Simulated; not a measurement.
# ClBiS2Cu, PBE: a self-consistent calculation at fixed positions

Program: an electronic-structure code (development build), plane waves with its own PAW datasets. The system is an isolated atom, molecule or cluster in a periodic box.

## Input

Lengths are in Å, energies in eV and positions fractional. Keys for the starting density, mixing and convergence are left out.

```yaml
crystal:
  lattice:
    - [15.439163, 0.0, 0.0]
    - [0.0, 15.439163, 0.0]
    - [0.0, 0.0, 15.439163]
  atoms:
    - { symbol: Cl, position: [0.5, 0.5, 0.5] }
    - { symbol: Bi, position: [0.5, 0.457782383, 0.332048378] }
    - { symbol: S, position: [0.375639655, 0.568009704, 0.332048378] }
    - { symbol: Cu, position: [0.375639655, 0.618271824, 0.466732918], spin: 1 }
    - { symbol: S, position: [0.375639655, 0.668533944, 0.601417459] }
kpoints:
  mp_grid: { grid: [1, 1, 1], shift: [0.0, 0.0, 0.0] }
magnetization:
  spin_polarized: true
scf:
  occupations: { method: fermi_dirac, width: 0.0361 }
hamiltonian:
  pseudopotentials: { kind: paw }
  xc: pbe
basis:
  ecutwfc: 420
```

## Result

- Free energy: -21903.3119 eV per cell, -4380.6624 eV per atom (its zero depends on the PAW datasets)
- Energy extrapolated to zero smearing: -21903.3114 eV per cell
- Valence electrons: 53
- k-points at the start of the run: 1
- Spin: collinear
- Total spin moment of the cell: about 1.0 μB

Electrons near each atom are the smooth valence density's integral over a sphere (radii in Å: Cl 1.28, Bi 1.40, S 1.32, Cu 1.40). The spheres may overlap, only waves up to 11 Å⁻¹ are summed, and the values aren't ionic charges. The spin moments are the program's own, from other spheres that don't overlap.

| Atom | Electrons | Spin moment, μB |
|---|---|---|
| Cl 1 | 6.11 | 0.01 |
| Bi 2 | 12.64 | -0.14 |
| S 3 | 5.19 | 0.02 |
| Cu 4 | 18.42 | 0.28 |
| S 5 | 4.97 | 0.65 |

Long-wave Fourier components of the smooth valence density, as its integral over the cell times exp(-iG·r), in electrons:

| h k l | d, Å | Re | Im |
|---|---|---|---|
| 0 0 1 | 15.439 | -40.0 | -17.9 |
| 0 1 0 | 15.439 | -42.8 | 16.6 |
| 1 0 0 | 15.439 | -42.9 | -21.6 |
| 0 1 1 | 10.917 | 30.1 | 1.71 |
| 0 1 -1 | 10.917 | 32.9 | -32.9 |
| 1 0 1 | 10.917 | 27.9 | 33.8 |
| 1 0 -1 | 10.917 | 35.6 | 2.09 |
| 1 1 0 | 10.917 | 49.4 | 4.74 |
| 1 -1 0 | 10.917 | 21.5 | 25.8 |
| 1 1 1 | 8.914 | -31.9 | -18.6 |
| 1 1 -1 | 8.914 | -43.4 | 14.3 |
| 1 -1 1 | 8.914 | -11.5 | -37.0 |
| 1 -1 -1 | 8.914 | -15.8 | -8.86 |
| 0 0 2 | 7.720 | 15.0 | 18.1 |

This state isn't known to be the ground state.
